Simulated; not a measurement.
# Yb4Ge4Mg2S2Si2Zr2, a composed functional: a self-consistent calculation at fixed positions

Program: an electronic-structure code (development build), plane waves with its own PAW datasets. The cell is a stack of two films. It was generated, and needn't be a real material.

## Input

Lengths are in Å, energies in eV and positions fractional. Keys for the starting density, mixing and convergence are left out.

```yaml
crystal:
  lattice:
    - [9.271803, 0.092841, 0.069765]
    - [-0.047147, -4.512559, -0.028595]
    - [0.065689, 0.05302, 8.607171]
  atoms:
    - { symbol: Yb, position: [0.738563, 0.586294, 0.554573] }
    - { symbol: Yb, position: [0.056684, 0.586322, 0.342983] }
    - { symbol: Yb, position: [0.740068, 0.588988, 0.127662] }
    - { symbol: Yb, position: [0.41917, 0.588645, 0.342408] }
    - { symbol: Ge, position: [0.239512, 0.090474, 0.199729] }
    - { symbol: Ge, position: [0.863155, 0.090551, 0.335032] }
    - { symbol: Ge, position: [0.239795, 0.07091, 0.487164] }
    - { symbol: Ge, position: [0.620824, 0.098489, 0.334801] }
    - { symbol: Mg, position: [0.987131, 0.097822, 0.03766] }
    - { symbol: Mg, position: [0.494185, 0.079812, 0.036842] }
    - { symbol: S, position: [0.288952, 0.211948, 0.730784] }
    - { symbol: S, position: [0.044426, 0.704519, 0.737268] }
    - { symbol: Si, position: [0.673765, 0.45771, 0.880818] }
    - { symbol: Si, position: [0.663611, 0.968498, 0.873842] }
    - { symbol: Zr, position: [0.94136, 0.210405, 0.733366] }
    - { symbol: Zr, position: [0.399049, 0.705573, 0.728343] }
kpoints:
  mp_grid: { grid: [2, 4, 2], shift: [0.0, 0.5, 0.5] }
magnetization:
  spin_polarized: false
scf:
  occupations: { method: fermi_dirac }
  lower_state_search: "off"
hamiltonian:
  pseudopotentials: { kind: paw }
  xc: { exchange: { rpw86: 0.12, pbe: 0.88 }, correlation: pbe }
basis:
  ecutwfc: 420
```

## Result

- Free energy: -87719.2064 eV per cell, -5482.4504 eV per atom (its zero depends on the PAW datasets)
- Energy extrapolated to zero smearing: -87718.9213 eV per cell
- Valence electrons: 216
- k-points at the start of the run: 8
- Spin: not polarised

Electrons near each atom are the smooth valence density's integral over a sphere (radii in Å: Yb 1.40, Ge 1.40, Mg 1.40, S 1.32, Si 1.40, Zr 1.40). The spheres may overlap, only waves up to 11 Å⁻¹ are summed, and the values aren't ionic charges.

| Atom | Electrons |
|---|---|
| Yb 1 | 22.10 |
| Yb 2 | 22.06 |
| Yb 3 | 22.34 |
| Yb 4 | 22.08 |
| Ge 5 | 12.97 |
| Ge 6 | 13.19 |
| Ge 7 | 13.10 |
| Ge 8 | 13.16 |
| Mg 9 | 8.97 |
| Mg 10 | 9.25 |
| S 11 | 5.54 |
| S 12 | 5.42 |
| Si 13 | 3.88 |
| Si 14 | 3.72 |
| Zr 15 | 10.12 |
| Zr 16 | 9.99 |

Long-wave Fourier components of the smooth valence density, as its integral over the cell times exp(-iG·r), in electrons:

| h k l | d, Å | Re | Im |
|---|---|---|---|
| 1 0 0 | 9.270 | 1.02 | 16.3 |
| 0 0 1 | 8.606 | -33.4 | -50.3 |
| 1 0 1 | 6.354 | -1.92 | 11.4 |
| 1 0 -1 | 6.260 | -3.39 | 7.17 |
| 2 0 0 | 4.635 | -15.5 | 6.89 |
| 0 1 0 | 4.512 | -14.2 | 7.95 |
| 0 0 2 | 4.303 | -19.1 | 10.9 |
| 2 0 1 | 4.106 | 3.45 | -0.33 |
| 1 -1 0 | 4.090 | 11.7 | -13.0 |
| 2 0 -1 | 4.055 | 21.1 | -4.63 |
| 1 1 0 | 4.025 | -4.91 | -33.4 |
| 0 1 -1 | 4.016 | 16.6 | -16.1 |
| 0 1 1 | 3.976 | 20.2 | -8.34 |
| 1 0 2 | 3.925 | 16.4 | 17.1 |

This state isn't known to be the ground state.
